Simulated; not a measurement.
# TeFe2Br6, a composed functional: a self-consistent calculation at fixed positions

Program: an electronic-structure code (development build), plane waves with its own PAW datasets. The cell is a known structure type with other elements put in, at an estimated volume. It was generated, and needn't be a real material.

## Input

Lengths are in Å, energies in eV and positions fractional. Keys for the starting density, mixing and convergence are left out.

```yaml
crystal:
  lattice:
    - [0.0, 4.97565, 4.97565]
    - [4.97565, 0.0, 4.97565]
    - [4.97565, 4.97565, 0.0]
  atoms:
    - { symbol: Te, position: [0.0, 0.0, 0.0] }
    - { symbol: Fe, position: [0.25, 0.25, 0.25] }
    - { symbol: Fe, position: [0.75, 0.75, 0.75] }
    - { symbol: Br, position: [0.755, 0.245, 0.245] }
    - { symbol: Br, position: [0.245, 0.755, 0.245] }
    - { symbol: Br, position: [0.245, 0.755, 0.755] }
    - { symbol: Br, position: [0.755, 0.245, 0.755] }
    - { symbol: Br, position: [0.245, 0.245, 0.755] }
    - { symbol: Br, position: [0.755, 0.755, 0.245] }
kpoints:
  mp_grid: { grid: [3, 3, 3], shift: [0.0, 0.0, 0.0] }
magnetization:
  spin_polarized: false
scf:
  occupations: { method: fermi_dirac }
  lower_state_search: "off"
hamiltonian:
  pseudopotentials: { kind: paw }
  xc: { exchange: r2scan, correlation: pbe }
basis:
  ecutwfc: 500
```

## Result

- Free energy: -32707.9430 eV per cell, -3634.2159 eV per atom (its zero depends on the PAW datasets)
- Energy extrapolated to zero smearing: -32707.5445 eV per cell
- Valence electrons: 90
- k-points at the start of the run: 4
- Spin: not polarised

Electrons near each atom are the smooth valence density's integral over a sphere (radii in Å: Te 1.40, Fe 1.40, Br 1.40). The spheres may overlap, only waves up to 11 Å⁻¹ are summed, and the values aren't ionic charges.

| Atom | Electrons |
|---|---|
| Te 1 | 14.45 |
| Fe 2 | 14.69 |
| Fe 3 | 14.69 |
| Br 4 | 6.23 |
| Br 5 | 6.23 |
| Br 6 | 6.23 |
| Br 7 | 6.23 |
| Br 8 | 6.23 |
| Br 9 | 6.23 |

Long-wave Fourier components of the smooth valence density, as its integral over the cell times exp(-iG·r), in electrons:

| h k l | d, Å | Re | Im |
|---|---|---|---|
| 0 0 1 | 5.745 | 14.3 | 0.00 |
| 0 1 0 | 5.745 | 14.3 | 0.00 |
| 1 0 0 | 5.745 | 14.3 | 0.00 |
| 1 1 1 | 5.745 | 14.3 | 0.00 |
| 0 1 1 | 4.976 | -4.83 | 0.00 |
| 1 0 1 | 4.976 | -4.83 | 0.00 |
| 1 1 0 | 4.976 | -4.83 | 0.00 |
| 1 2 1 | 3.518 | 27.5 | 0.00 |
| 2 1 1 | 3.518 | 27.5 | 0.00 |
| 0 1 -1 | 3.518 | 27.5 | 0.00 |
| 1 0 -1 | 3.518 | 27.5 | 0.00 |
| 1 1 2 | 3.518 | 27.5 | 0.00 |
| 1 -1 0 | 3.518 | 27.5 | 0.00 |
| 0 1 2 | 3.000 | 9.05 | 0.00 |

This state isn't known to be the ground state.
